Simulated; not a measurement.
# Cu2S4SnMn, r2SCAN +U: a self-consistent calculation at fixed positions

Program: an electronic-structure code (development build), plane waves with its own PAW datasets. The cell is a known structure type with other elements put in, at an estimated volume. It was generated, and needn't be a real material.

## Input

Lengths are in Å, energies in eV and positions fractional. Keys for the starting density, mixing and convergence are left out.

```yaml
crystal:
  lattice:
    - [5.36840745, 0.0, 0.0]
    - [0.0, 5.36840745, 0.0]
    - [0.0, 0.0, 5.36840745]
  atoms:
    - { symbol: Cu, position: [0.0, 0.5, 0.5003], spin: 2.78 }
    - { symbol: Cu, position: [0.5, 0.0, 0.4997], spin: 2.78 }
    - { symbol: S, position: [0.2552, 0.2551, 0.2554], spin: 0.6 }
    - { symbol: S, position: [0.2551, 0.7448, 0.7446], spin: 0.6 }
    - { symbol: S, position: [0.7448, 0.7449, 0.2554], spin: 0.6 }
    - { symbol: S, position: [0.7449, 0.2552, 0.7446], spin: 0.6 }
    - { symbol: Sn, position: [0.0, 0.0, 0.0], spin: 0.6 }
    - { symbol: Mn, position: [0.5, 0.5, 0.0], spin: -1.0 }
kpoints:
  mp_grid: { grid: [4, 4, 4], shift: [0.0, 0.0, 0.0] }
magnetization:
  spin_polarized: true
scf:
  occupations: { method: fermi_dirac }
hamiltonian:
  pseudopotentials: { kind: paw }
  xc: r2scan
  hubbard:
    projectors: all-electron-ortho-atomic
    sites: [{ species: Mn, l: d, u_eff: 4.75 }]
basis:
  ecutwfc: 500
```

## Result

- Free energy: -26831.8744 eV per cell, -3353.9843 eV per atom (its zero depends on the PAW datasets)
- Energy extrapolated to zero smearing: -26831.8722 eV per cell
- Valence electrons: 91
- k-points at the start of the run: 18
- Spin: collinear
- Total spin moment of the cell: about -5.0 μB

Electrons near each atom are the smooth valence density's integral over a sphere (radii in Å: Cu 1.40, S 1.32, Sn 1.40, Mn 1.40). The spheres may overlap, only waves up to 11 Å⁻¹ are summed, and the values aren't ionic charges. The spin moments are the program's own, from other spheres that don't overlap.

| Atom | Electrons | Spin moment, μB |
|---|---|---|
| Cu 1 | 18.76 | -0.03 |
| Cu 2 | 18.76 | -0.03 |
| S 3 | 5.58 | -0.01 |
| S 4 | 5.58 | -0.01 |
| S 5 | 5.58 | -0.01 |
| S 6 | 5.58 | -0.01 |
| Sn 7 | 12.51 | -0.01 |
| Mn 8 | 14.41 | -4.22 |

Eigenvalues of the Hubbard occupation matrices (spin up; spin down):

- Mn 8 3d: 0.02 0.04 0.09 0.09 0.09; 0.99 0.99 0.99 0.99 0.99

Long-wave Fourier components of the smooth valence density, as its integral over the cell times exp(-iG·r), in electrons:

| h k l | d, Å | Re | Im |
|---|---|---|---|
| 0 0 1 | 5.368 | -10.9 | 0.00 |
| 0 1 0 | 5.368 | -2.25 | 0.00 |
| 1 0 0 | 5.368 | -2.25 | 0.00 |
| 0 1 1 | 3.796 | -2.08 | -0.06 |
| 0 1 -1 | 3.796 | -2.08 | 0.06 |
| 1 0 1 | 3.796 | -2.08 | 0.06 |
| 1 0 -1 | 3.796 | -2.08 | -0.06 |
| 1 1 0 | 3.796 | -10.8 | 0.00 |
| 1 -1 0 | 3.796 | -10.8 | 0.00 |
| 1 1 1 | 3.099 | 48.4 | 11.2 |
| 1 1 -1 | 3.099 | 48.4 | -11.2 |
| 1 -1 1 | 3.099 | 48.4 | -11.2 |
| 1 -1 -1 | 3.099 | 48.4 | 11.2 |
| 0 0 2 | 2.684 | 36.2 | 0.00 |

This state isn't known to be the ground state.
